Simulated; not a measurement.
# YAg2In, r2SCAN0: a self-consistent calculation at fixed positions

Program: an electronic-structure code (development build), plane waves with its own PAW datasets. The cell is a crystal's, with a point defect. It was generated, and needn't be a real material.

## Input

Lengths are in Å, energies in eV and positions fractional. Keys for the starting density, mixing and convergence are left out.

```yaml
crystal:
  lattice:
    - [0.020142, 3.372722, 3.439918]
    - [3.327361, -0.016036, 3.476096]
    - [3.335267, 3.416806, -0.023942]
  atoms:
    - { symbol: "Y", position: [0.245935, 0.250472, 0.270161] }
    - { symbol: Ag, position: [0.751183, 0.743559, 0.763799] }
    - { symbol: Ag, position: [0.491551, 0.477361, 0.497493] }
    - { symbol: In, position: [0.981406, 0.01777, 0.00758] }
kpoints:
  mp_grid: { grid: [3, 3, 3], shift: [0, 0, 0] }
magnetization:
  spin_polarized: false
scf:
  occupations: { method: fermi_dirac }
hamiltonian:
  pseudopotentials: { kind: paw }
  xc: r2scan0
basis:
  ecutwfc: 500
```

## Result

The hybrid ran on the mesh above. Its free energy and density were then corrected to a 5×5×5 mesh, by adding the change that an r2SCAN run showed between the two meshes.

- Free energy: -24678.6029 eV per cell, -6169.6507 eV per atom (its zero depends on the PAW datasets)
- Valence electrons: 62
- k-points at the start of the run: 14
- Spin: not polarised

Electrons near each atom are the smooth valence density's integral over a sphere (radii in Å: Y 1.40, Ag 1.40, In 1.40). The spheres may overlap, only waves up to 11 Å⁻¹ are summed, and the values aren't ionic charges.

| Atom | Electrons |
|---|---|
| Y 1 | 8.95 |
| Ag 2 | 18.17 |
| Ag 3 | 18.23 |
| In 4 | 11.69 |

Long-wave Fourier components of the smooth valence density, as the integral over the cell of the density times exp(-iG·r), in electrons:

| h k l | d, Å | Re | Im |
|---|---|---|---|
| 0 0 1 | 3.950 | -5.17 | 7.41 |
| 0 1 0 | 3.938 | -6.11 | 4.93 |
| 1 1 1 | 3.915 | -5.34 | -11.6 |
| 1 0 0 | 3.884 | -5.33 | 8.39 |
| 1 1 0 | 3.470 | 2.19 | 2.16 |
| 1 0 1 | 3.402 | 2.49 | 3.44 |
| 0 1 1 | 3.321 | 2.27 | 2.21 |
| 0 1 -1 | 2.451 | 31.1 | 2.79 |
| 2 1 1 | 2.408 | 30.3 | 2.25 |
| 1 2 1 | 2.404 | 29.9 | 2.14 |
| 1 0 -1 | 2.395 | 30.4 | 2.77 |
| 1 1 2 | 2.387 | 29.9 | -0.51 |
| 1 -1 0 | 2.367 | 30.0 | 0.04 |
| 1 2 0 | 2.090 | -2.77 | -9.17 |

This state isn't known to be the ground state.
